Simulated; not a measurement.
# GaFe3, a composed functional +U: a self-consistent calculation at fixed positions

Program: an electronic-structure code (development build), plane waves with its own PAW datasets. The cell is strained, with displaced atoms. It was generated, and needn't be a real material.

## Input

Lengths are in Å, energies in eV and positions fractional. Keys for the starting density, mixing and convergence are left out.

```yaml
crystal:
  lattice:
    - [3.830398, -0.070292, -0.110545]
    - [-0.070292, 3.784617, 0.09453]
    - [-0.110545, 0.09453, 3.605699]
  atoms:
    - { symbol: Ga, position: [0.945441, 0.985637, 0.076244] }
    - { symbol: Fe, position: [0.110379, 0.505738, 0.494708] }
    - { symbol: Fe, position: [0.53056, 0.936824, 0.55056] }
    - { symbol: Fe, position: [0.535513, 0.549825, 0.086741] }
kpoints:
  mp_grid: { grid: [5, 5, 5], shift: [0.5, 0.5, 0.5] }
magnetization:
  spin_polarized: false
scf:
  occupations: { method: fermi_dirac }
  lower_state_search: "off"
hamiltonian:
  pseudopotentials: { kind: paw }
  xc:
    exchange: { pbe: { weight: 1.0, kappa: 1.051, mu: 0.1857 } }
    correlation: pbesol
  hubbard:
    projectors: all-electron-ortho-atomic
    sites: [{ species: Fe, l: d, u_eff: 6.63 }]
basis:
  ecutwfc: 420
```

## Result

- Free energy: -17178.6394 eV per cell, -4294.6598 eV per atom (its zero depends on the PAW datasets)
- Energy extrapolated to zero smearing: -17178.6028 eV per cell
- Valence electrons: 61
- k-points at the start of the run: 63
- Spin: not polarised

Electrons near each atom are the smooth valence density's integral over a sphere (radii in Å: Ga 1.40, Fe 1.40). The spheres may overlap, only waves up to 11 Å⁻¹ are summed, and the values aren't ionic charges.

| Atom | Electrons |
|---|---|
| Ga 1 | 12.47 |
| Fe 2 | 15.89 |
| Fe 3 | 16.01 |
| Fe 4 | 16.08 |

Eigenvalues of the Hubbard occupation matrices (for one spin):

- Fe 2 3d: 0.16 0.48 0.92 0.94 0.95
- Fe 3 3d: 0.15 0.58 0.91 0.92 0.94
- Fe 4 3d: 0.15 0.55 0.92 0.93 0.94

Long-wave Fourier components of the smooth valence density, as its integral over the cell times exp(-iG·r), in electrons:

| h k l | d, Å | Re | Im |
|---|---|---|---|
| 1 0 0 | 3.824 | -5.79 | 0.52 |
| 0 1 0 | 3.779 | -3.07 | 10.4 |
| 0 0 1 | 3.598 | -4.96 | -7.63 |
| 1 -1 0 | 2.736 | 1.57 | 15.8 |
| 1 0 -1 | 2.700 | -1.74 | 11.4 |
| 0 1 1 | 2.673 | 0.88 | 4.00 |
| 1 1 0 | 2.642 | -1.57 | 3.05 |
| 1 0 1 | 2.547 | 1.58 | 7.39 |
| 0 1 -1 | 2.543 | -0.69 | -5.45 |
| 1 -1 -1 | 2.264 | 29.6 | 2.16 |
| 1 1 -1 | 2.135 | 27.5 | 4.11 |
| 1 1 1 | 2.124 | 27.1 | -14.9 |
| 1 -1 1 | 2.101 | 27.6 | -17.6 |
| 2 0 0 | 1.912 | 21.2 | -10.1 |

A later search on this cell and these settings reached a lower state, so the state above isn't the ground state.
